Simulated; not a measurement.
# O6Ge2Pb2, a composed functional: a self-consistent calculation at fixed positions

Program: an electronic-structure code (development build), plane waves with its own PAW datasets. The cell is a known structure type with other elements put in, at an estimated volume. It was generated, and needn't be a real material.

## Input

Lengths are in Å, energies in eV and positions fractional. Keys for the starting density, mixing and convergence are left out.

```yaml
crystal:
  lattice:
    - [1.690031, 2.927215, 0.0]
    - [-1.690031, 2.927215, 0.0]
    - [0.0, 0.0, 12.293827]
  atoms:
    - { symbol: O, position: [0.3333, 0.3334, 0.0861] }
    - { symbol: O, position: [0.6666, 0.6667, 0.5861] }
    - { symbol: O, position: [0.3333, 0.3334, 0.4139] }
    - { symbol: O, position: [0.6667, 0.6667, 0.9139] }
    - { symbol: O, position: [0.0, 0.0, 0.25] }
    - { symbol: O, position: [0.0, 0.0, 0.75] }
    - { symbol: Ge, position: [0.3333, 0.3334, 0.25] }
    - { symbol: Ge, position: [0.6666, 0.6667, 0.75] }
    - { symbol: Pb, position: [0.0, 0.0, 0.0] }
    - { symbol: Pb, position: [0.0, 0.0, 0.5] }
kpoints:
  mp_grid: { grid: [6, 6, 2], shift: [0.0, 0.0, 0.5] }
magnetization:
  spin_polarized: false
scf:
  occupations: { method: fermi_dirac }
  lower_state_search: "off"
hamiltonian:
  pseudopotentials: { kind: paw }
  xc: { exchange: rpbe, correlation: pbe }
basis:
  ecutwfc: 420
```

## Result

- Free energy: -35851.4206 eV per cell, -3585.1421 eV per atom (its zero depends on the PAW datasets)
- Energy extrapolated to zero smearing: -35851.3287 eV per cell
- Valence electrons: 92
- k-points at the start of the run: 36
- Spin: not polarised

Electrons near each atom are the smooth valence density's integral over a sphere (radii in Å: O 0.95, Ge 1.40, Pb 1.40). The spheres may overlap, only waves up to 11 Å⁻¹ are summed, and the values aren't ionic charges.

| Atom | Electrons |
|---|---|
| O 1 | 5.74 |
| O 2 | 5.74 |
| O 3 | 5.74 |
| O 4 | 5.74 |
| O 5 | 5.73 |
| O 6 | 5.73 |
| Ge 7 | 13.52 |
| Ge 8 | 13.52 |
| Pb 9 | 12.32 |
| Pb 10 | 12.32 |

Long-wave Fourier components of the smooth valence density, as its integral over the cell times exp(-iG·r), in electrons:

| h k l | d, Å | Re | Im |
|---|---|---|---|
| 0 0 2 | 6.147 | -2.06 | 0.00 |
| 0 0 4 | 3.074 | 33.4 | 0.00 |
| 0 1 0 | 2.927 | 5.23 | 0.01 |
| 1 0 0 | 2.927 | 5.23 | 0.00 |
| 1 1 0 | 2.927 | 5.24 | 0.00 |
| 0 1 1 | 2.848 | -23.9 | 0.01 |
| 0 1 -1 | 2.848 | 23.9 | -0.01 |
| 1 0 1 | 2.848 | -23.9 | -0.01 |
| 1 0 -1 | 2.848 | 23.9 | 0.01 |
| 1 1 1 | 2.848 | 23.9 | 0.00 |
| 1 1 -1 | 2.848 | -23.9 | 0.00 |
| 0 1 2 | 2.643 | 9.86 | 0.00 |
| 0 1 -2 | 2.643 | 9.86 | 0.00 |
| 1 0 2 | 2.643 | 9.86 | 0.00 |

This state isn't known to be the ground state.
